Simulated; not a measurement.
# Na2Se4Al2Ca, revPBE: a self-consistent calculation at fixed positions

Program: an electronic-structure code (development build), plane waves with its own PAW datasets. The cell is a stack of two films. It was generated, and needn't be a real material.

## Input

Lengths are in Å, energies in eV and positions fractional. Keys for the starting density, mixing and convergence are left out.

```yaml
crystal:
  lattice:
    - [3.750963, 0.024363, -0.02754]
    - [-1.541687, 3.362337, 0.022865]
    - [-0.119186, 0.054482, 16.442726]
  atoms:
    - { symbol: Na, position: [0.469007, 0.336471, 0.345088] }
    - { symbol: Na, position: [0.181857, 0.690068, 0.738709] }
    - { symbol: Se, position: [0.550721, 0.280289, 0.077267] }
    - { symbol: Se, position: [0.261988, 0.683167, 0.447591] }
    - { symbol: Se, position: [0.969937, 0.111935, 0.224268] }
    - { symbol: Se, position: [0.603753, 0.393971, 0.63414] }
    - { symbol: Al, position: [0.232913, 0.752115, 0.141594] }
    - { symbol: Al, position: [0.812673, 0.87217, 0.523552] }
    - { symbol: Ca, position: [0.387079, 0.807965, 0.900678] }
kpoints:
  mp_grid: { grid: [5, 5, 2], shift: [0.0, 0.0, 0.0] }
magnetization:
  spin_polarized: false
scf:
  occupations: { method: fermi_dirac, width: 0.1315 }
hamiltonian:
  pseudopotentials: { kind: paw }
  xc: revpbe
basis:
  ecutwfc: 420
```

## Result

- Free energy: -27773.2138 eV per cell, -3085.9126 eV per atom (its zero depends on the PAW datasets)
- Energy extrapolated to zero smearing: -27773.1603 eV per cell
- Valence electrons: 98
- k-points at the start of the run: 26
- Spin: not polarised

Electrons near each atom are the smooth valence density's integral over a sphere (radii in Å: Na 1.40, Se 1.40, Al 1.40, Ca 1.40). The spheres may overlap, only waves up to 11 Å⁻¹ are summed, and the values aren't ionic charges.

| Atom | Electrons |
|---|---|
| Na 1 | 8.49 |
| Na 2 | 8.37 |
| Se 3 | 15.31 |
| Se 4 | 15.32 |
| Se 5 | 15.24 |
| Se 6 | 15.11 |
| Al 7 | 2.48 |
| Al 8 | 2.14 |
| Ca 9 | 8.35 |

Long-wave Fourier components of the smooth valence density, as its integral over the cell times exp(-iG·r), in electrons:

| h k l | d, Å | Re | Im |
|---|---|---|---|
| 0 0 1 | 16.441 | -7.69 | -10.8 |
| 0 0 2 | 8.221 | -2.54 | -11.0 |
| 0 0 3 | 5.480 | 2.79 | -7.02 |
| 0 0 4 | 4.110 | -7.82 | 12.1 |
| 1 0 0 | 3.420 | -18.1 | -10.5 |
| 0 1 0 | 3.372 | -10.8 | -8.48 |
| 1 0 -1 | 3.355 | -2.68 | 13.9 |
| 1 0 1 | 3.341 | 0.33 | 0.04 |
| 0 1 1 | 3.308 | -4.46 | -20.8 |
| 0 1 -1 | 3.299 | 31.6 | 2.10 |
| 0 0 5 | 3.288 | -3.99 | -23.1 |
| 1 0 -2 | 3.169 | -38.8 | -6.69 |
| 1 0 2 | 3.146 | 2.86 | -0.85 |
| 1 -1 0 | 3.128 | -8.68 | -10.4 |

This state isn't known to be the ground state.
